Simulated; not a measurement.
# FeSnRu2, PBE0: a self-consistent calculation at fixed positions

Program: an electronic-structure code (development build), plane waves with its own PAW datasets. The cell is strained, with displaced atoms. It was generated, and needn't be a real material.

## Input

Lengths are in Å, energies in eV and positions fractional. Keys for the starting density, mixing and convergence are left out.

```yaml
crystal:
  lattice:
    - [-0.022407, 3.155818, 3.150839]
    - [3.165628, 0.011405, 3.117028]
    - [3.162166, 3.118545, 0.014867]
  atoms:
    - { symbol: Fe, position: [0.044673, 0.984897, 0.996302], spin: 4.0 }
    - { symbol: Sn, position: [0.526119, 0.455632, 0.506307] }
    - { symbol: Ru, position: [0.226316, 0.248911, 0.219946], spin: 2.0 }
    - { symbol: Ru, position: [0.754499, 0.762965, 0.713308], spin: 2.0 }
kpoints:
  mp_grid: { grid: [3, 3, 3], shift: [0, 0, 0] }
magnetization:
  spin_polarized: true
scf:
  occupations: { method: fermi_dirac }
  lower_state_search: full
hamiltonian:
  pseudopotentials: { kind: paw }
  xc: pbe0
basis:
  ecutwfc: 420
```

## Result

The hybrid ran on the mesh above. Its free energy and density were then corrected to a 5×5×5 mesh, by adding the change that a PBE run showed between the two meshes.

- Free energy: -22267.0297 eV per cell, -5566.7574 eV per atom (its zero depends on the PAW datasets)
- Valence electrons: 62
- Spin: collinear
- Total spin moment of the cell: about 4.2 μB

Electrons near each atom are the smooth valence density's integral over a sphere (radii in Å: Fe 1.40, Sn 1.40, Ru 1.40). The spheres may overlap, only waves up to 11 Å⁻¹ are summed, and the values aren't ionic charges. The spin moments are the program's own, from other spheres that don't overlap.

| Atom | Electrons | Spin moment, μB |
|---|---|---|
| Fe 1 | 15.45 | 3.55 |
| Sn 2 | 12.60 | -0.03 |
| Ru 3 | 15.27 | 0.49 |
| Ru 4 | 15.25 | 0.49 |

Long-wave Fourier components of the smooth valence density, as the integral over the cell of the density times exp(-iG·r), in electrons:

| h k l | d, Å | Re | Im |
|---|---|---|---|
| 1 0 0 | 3.667 | 4.66 | -1.80 |
| 1 1 1 | 3.632 | 0.40 | -3.32 |
| 0 1 0 | 3.614 | 4.34 | -1.44 |
| 0 0 1 | 3.609 | 2.57 | 0.55 |
| 0 1 1 | 3.175 | -0.21 | -0.10 |
| 1 0 1 | 3.131 | 0.13 | -10.1 |
| 1 1 0 | 3.126 | -0.19 | -1.64 |
| 1 -1 0 | 2.239 | 27.6 | -4.63 |
| 1 0 -1 | 2.234 | 28.2 | -5.53 |
| 2 1 1 | 2.230 | 27.0 | -0.62 |
| 1 2 1 | 2.221 | 27.8 | 4.04 |
| 1 1 2 | 2.220 | 27.2 | 4.71 |
| 0 1 -1 | 2.195 | 27.5 | -0.76 |
| 1 -1 -1 | 1.920 | 2.17 | -1.11 |

This state isn't known to be the ground state. The atoms' spin moments are those before the correction to the finer mesh.
